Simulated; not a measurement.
# Ni2Eu4As4, PBE: a self-consistent calculation at fixed positions

Program: an electronic-structure code (development build), plane waves with its own PAW datasets. The cell is a known structure type with other elements put in, then strained and with its atoms displaced. It was generated, and needn't be a real material.

## Input

Lengths are in Å, energies in eV and positions fractional. Keys for the starting density, mixing and convergence are left out.

```yaml
crystal:
  lattice:
    - [3.484086, -0.092037, -0.005941]
    - [1.907514, -6.485378, 0.178706]
    - [0.017444, 0.296703, -9.936774]
  atoms:
    - { symbol: Ni, position: [0.111928, 0.735102, 0.00618] }
    - { symbol: Ni, position: [0.898895, 0.229284, 0.484561] }
    - { symbol: Eu, position: [0.415903, 0.249489, 0.114721] }
    - { symbol: Eu, position: [0.587628, 0.722159, 0.639871] }
    - { symbol: Eu, position: [0.135428, 0.680162, 0.33297] }
    - { symbol: Eu, position: [0.816229, 0.321261, 0.828981] }
    - { symbol: As, position: [0.50956, 0.982275, 0.430799] }
    - { symbol: As, position: [0.54817, 0.970433, 0.891805] }
    - { symbol: As, position: [0.347961, 0.441101, 0.561297] }
    - { symbol: As, position: [0.728056, 0.59195, 0.089817] }
kpoints:
  mp_grid: { grid: [5, 3, 2], shift: [0.5, 0.5, 0.5] }
magnetization:
  spin_polarized: true
scf:
  occupations: { method: fermi_dirac }
hamiltonian:
  pseudopotentials: { kind: paw }
  xc: pbe
basis:
  ecutwfc: 420
```

## Result

- Free energy: -66173.5673 eV per cell, -6617.3567 eV per atom (its zero depends on the PAW datasets)
- Energy extrapolated to zero smearing: -66173.4393 eV per cell
- Valence electrons: 164
- k-points at the start of the run: 15
- Spin: collinear
- Total spin moment of the cell: about 27.9 μB

Electrons near each atom are the smooth valence density's integral over a sphere (radii in Å: Ni 1.38, Eu 1.40, As 1.40). The spheres may overlap, only waves up to 11 Å⁻¹ are summed, and the values aren't ionic charges. The spin moments are the program's own, from other spheres that don't overlap.

| Atom | Electrons | Spin moment, μB |
|---|---|---|
| Ni 1 | 17.96 | -0.01 |
| Ni 2 | 17.88 | -0.04 |
| Eu 3 | 14.95 | 6.69 |
| Eu 4 | 15.13 | 6.43 |
| Eu 5 | 15.01 | 6.55 |
| Eu 6 | 14.90 | 6.76 |
| As 7 | 14.33 | -0.05 |
| As 8 | 14.18 | -0.06 |
| As 9 | 14.66 | -0.03 |
| As 10 | 14.66 | -0.03 |

Long-wave Fourier components of the smooth valence density, as its integral over the cell times exp(-iG·r), in electrons:

| h k l | d, Å | Re | Im |
|---|---|---|---|
| 0 0 1 | 9.924 | -1.54 | 0.27 |
| 0 1 0 | 6.424 | -11.6 | 6.51 |
| 0 1 -1 | 5.542 | -7.79 | 10.3 |
| 0 1 1 | 5.255 | 4.20 | 13.9 |
| 0 0 2 | 4.962 | 42.8 | 0.02 |
| 0 1 -2 | 4.043 | 0.94 | -33.1 |
| 0 1 2 | 3.821 | 7.17 | 28.3 |
| 1 1 0 | 3.405 | -3.65 | 3.78 |
| 1 0 0 | 3.316 | -13.3 | 6.96 |
| 0 0 3 | 3.308 | -9.38 | -11.7 |
| 1 1 -1 | 3.230 | -24.6 | 7.09 |
| 0 2 0 | 3.212 | -28.1 | -6.11 |
| 1 1 1 | 3.211 | 10.8 | 12.7 |
| 1 0 1 | 3.165 | -11.5 | -5.83 |

This state isn't known to be the ground state.
